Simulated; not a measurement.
# Cs2Y2Cd2Se6Te, PBE: a self-consistent calculation at fixed positions

Program: an electronic-structure code (development build), plane waves with its own PAW datasets. The cell is a crystal's, with a point defect. It was generated, and needn't be a real material.

## Input

Lengths are in Å, energies in eV and positions fractional. Keys for the starting density, mixing and convergence are left out.

```yaml
crystal:
  lattice:
    - [4.345356, 0.000369, -0.002539]
    - [2.171989, -8.107342, -0.008537]
    - [0.006627, -0.010165, -11.329939]
  atoms:
    - { symbol: Cs, position: [0.749672, 0.50267, 0.747491] }
    - { symbol: Cs, position: [0.311923, 0.46703, 0.261174] }
    - { symbol: "Y", position: [0.032006, 0.001924, 0.015921] }
    - { symbol: "Y", position: [0.994243, 0.999282, 0.496349] }
    - { symbol: Cd, position: [0.474019, 0.069988, 0.740939] }
    - { symbol: Cd, position: [0.558838, 0.915317, 0.259513] }
    - { symbol: Se, position: [0.370412, 0.226522, 0.97468] }
    - { symbol: Se, position: [0.65785, 0.764122, 0.446161] }
    - { symbol: Se, position: [0.624858, 0.760216, 0.030849] }
    - { symbol: Se, position: [0.41144, 0.247386, 0.524566] }
    - { symbol: Se, position: [0.027333, 0.887575, 0.749984] }
    - { symbol: Se, position: [0.974717, 0.121732, 0.269674] }
    - { symbol: Te, position: [0.28519, 0.70037, 0.534734] }
kpoints:
  mp_grid: { grid: [4, 3, 2], shift: [0.0, 0.0, 0.0] }
magnetization:
  spin_polarized: false
scf:
  occupations: { method: fermi_dirac }
  lower_state_search: "off"
hamiltonian:
  pseudopotentials: { kind: paw }
  xc: pbe
basis:
  ecutwfc: 420
```

## Result

- Free energy: -75351.4249 eV per cell, -5796.2635 eV per atom (its zero depends on the PAW datasets)
- Energy extrapolated to zero smearing: -75351.4166 eV per cell
- Valence electrons: 192
- k-points at the start of the run: 14
- Spin: not polarised

Electrons near each atom are the smooth valence density's integral over a sphere (radii in Å: Cs 1.40, Y 1.40, Cd 1.40, Se 1.40, Te 1.40). The spheres may overlap, only waves up to 11 Å⁻¹ are summed, and the values aren't ionic charges.

| Atom | Electrons |
|---|---|
| Cs 1 | 6.70 |
| Cs 2 | 6.69 |
| Y 3 | 8.76 |
| Y 4 | 9.09 |
| Cd 5 | 18.71 |
| Cd 6 | 18.80 |
| Se 7 | 15.02 |
| Se 8 | 15.74 |
| Se 9 | 14.97 |
| Se 10 | 14.99 |
| Se 11 | 15.11 |
| Se 12 | 15.08 |
| Te 13 | 14.82 |

Long-wave Fourier components of the smooth valence density, as its integral over the cell times exp(-iG·r), in electrons:

| h k l | d, Å | Re | Im |
|---|---|---|---|
| 0 0 1 | 11.330 | -19.2 | -1.08 |
| 0 1 0 | 8.107 | 60.1 | 13.3 |
| 0 1 1 | 6.599 | 8.19 | -12.1 |
| 0 1 -1 | 6.588 | -1.99 | -10.1 |
| 0 0 2 | 5.665 | 5.22 | 0.86 |
| 0 1 2 | 4.648 | -20.2 | 11.3 |
| 0 1 -2 | 4.640 | -25.2 | 4.70 |
| 1 0 0 | 4.197 | -31.8 | -5.79 |
| 1 1 0 | 4.197 | -21.5 | 4.56 |
| 0 2 0 | 4.054 | -16.8 | -3.92 |
| 1 1 1 | 3.938 | -31.5 | -3.64 |
| 1 0 1 | 3.937 | 15.7 | 6.08 |
| 1 0 -1 | 3.935 | -11.3 | 4.96 |
| 1 1 -1 | 3.934 | 4.58 | -12.8 |

This state isn't known to be the ground state.
